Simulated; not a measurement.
# Ba6Bi5Na6, PBE: a self-consistent calculation at fixed positions

Program: an electronic-structure code (development build), plane waves with its own PAW datasets. The cell is a crystal's, with a point defect. It was generated, and needn't be a real material.

## Input

Lengths are in Å, energies in eV and positions fractional. Keys for the starting density, mixing and convergence are left out.

```yaml
crystal:
  lattice:
    - [4.305332, 7.580948, 0.005167]
    - [-4.325409, 7.596075, 5.193537]
    - [4.303536, -7.576375, 5.146291]
  atoms:
    - { symbol: Ba, position: [0.422097, 0.788291, 0.202588] }
    - { symbol: Ba, position: [0.41784, 0.294739, 0.709741] }
    - { symbol: Ba, position: [0.594756, 0.998028, 0.007241] }
    - { symbol: Ba, position: [0.579995, 0.500835, 0.502293] }
    - { symbol: Ba, position: [0.997861, 0.714138, 0.29303] }
    - { symbol: Ba, position: [0.998424, 0.212919, 0.78696] }
    - { symbol: Bi, position: [0.000984, 0.000248, 0.003985] }
    - { symbol: Na, position: [0.244052, 0.245413, 0.248454] }
    - { symbol: Na, position: [0.239859, 0.73958, 0.744578] }
    - { symbol: Na, position: [0.004779, 0.133262, 0.374382] }
    - { symbol: Na, position: [0.007479, 0.628588, 0.873553] }
    - { symbol: Na, position: [0.767855, 0.366024, 0.125979] }
    - { symbol: Na, position: [0.755468, 0.870361, 0.62436] }
    - { symbol: Bi, position: [0.656363, 0.081149, 0.410268] }
    - { symbol: Bi, position: [0.66662, 0.573073, 0.908539] }
    - { symbol: Bi, position: [0.33456, 0.422306, 0.08438] }
    - { symbol: Bi, position: [0.327905, 0.913064, 0.58528] }
kpoints:
  mp_grid: { grid: [3, 2, 2], shift: [0.5, 0.0, 0.0] }
magnetization:
  spin_polarized: false
scf:
  occupations: { method: fermi_dirac }
  lower_state_search: "off"
hamiltonian:
  pseudopotentials: { kind: paw }
  xc: pbe
basis:
  ecutwfc: 420
```

## Result

- Free energy: -106609.7345 eV per cell, -6271.1609 eV per atom (its zero depends on the PAW datasets)
- Energy extrapolated to zero smearing: -106609.6281 eV per cell
- Valence electrons: 189
- k-points at the start of the run: 8
- Spin: not polarised

Electrons near each atom are the smooth valence density's integral over a sphere (radii in Å: Ba 1.40, Bi 1.40, Na 1.40). The spheres may overlap, only waves up to 11 Å⁻¹ are summed, and the values aren't ionic charges.

| Atom | Electrons |
|---|---|
| Ba 1 | 7.35 |
| Ba 2 | 7.34 |
| Ba 3 | 7.35 |
| Ba 4 | 7.35 |
| Ba 5 | 7.34 |
| Ba 6 | 7.35 |
| Bi 7 | 12.93 |
| Na 8 | 8.26 |
| Na 9 | 8.25 |
| Na 10 | 8.25 |
| Na 11 | 8.26 |
| Na 12 | 8.26 |
| Na 13 | 8.25 |
| Bi 14 | 12.95 |
| Bi 15 | 12.95 |
| Bi 16 | 12.94 |
| Bi 17 | 12.93 |

Long-wave Fourier components of the smooth valence density, as the integral over the cell of the density times exp(-iG·r), in electrons:

| h k l | d, Å | Re | Im |
|---|---|---|---|
| 0 1 0 | 8.535 | 12.5 | -0.03 |
| 0 0 1 | 8.490 | 13.5 | -0.26 |
| 1 1 -1 | 7.583 | -6.10 | -1.06 |
| 0 1 -1 | 7.498 | -7.14 | 2.12 |
| 1 0 0 | 7.490 | -6.91 | -0.60 |
| 1 1 0 | 6.668 | 14.2 | 0.56 |
| 1 0 -1 | 6.661 | 13.1 | 0.63 |
| 0 1 1 | 5.170 | -43.7 | -3.69 |
| 1 2 -1 | 5.019 | 10.8 | -0.47 |
| 1 1 -2 | 4.998 | 13.1 | 2.06 |
| 1 -1 0 | 4.962 | 10.8 | 0.87 |
| 1 0 1 | 4.947 | 12.3 | 1.09 |
| 0 2 -1 | 4.510 | 13.2 | -0.12 |
| 0 1 -2 | 4.490 | 10.0 | 1.85 |

This state isn't known to be the ground state.
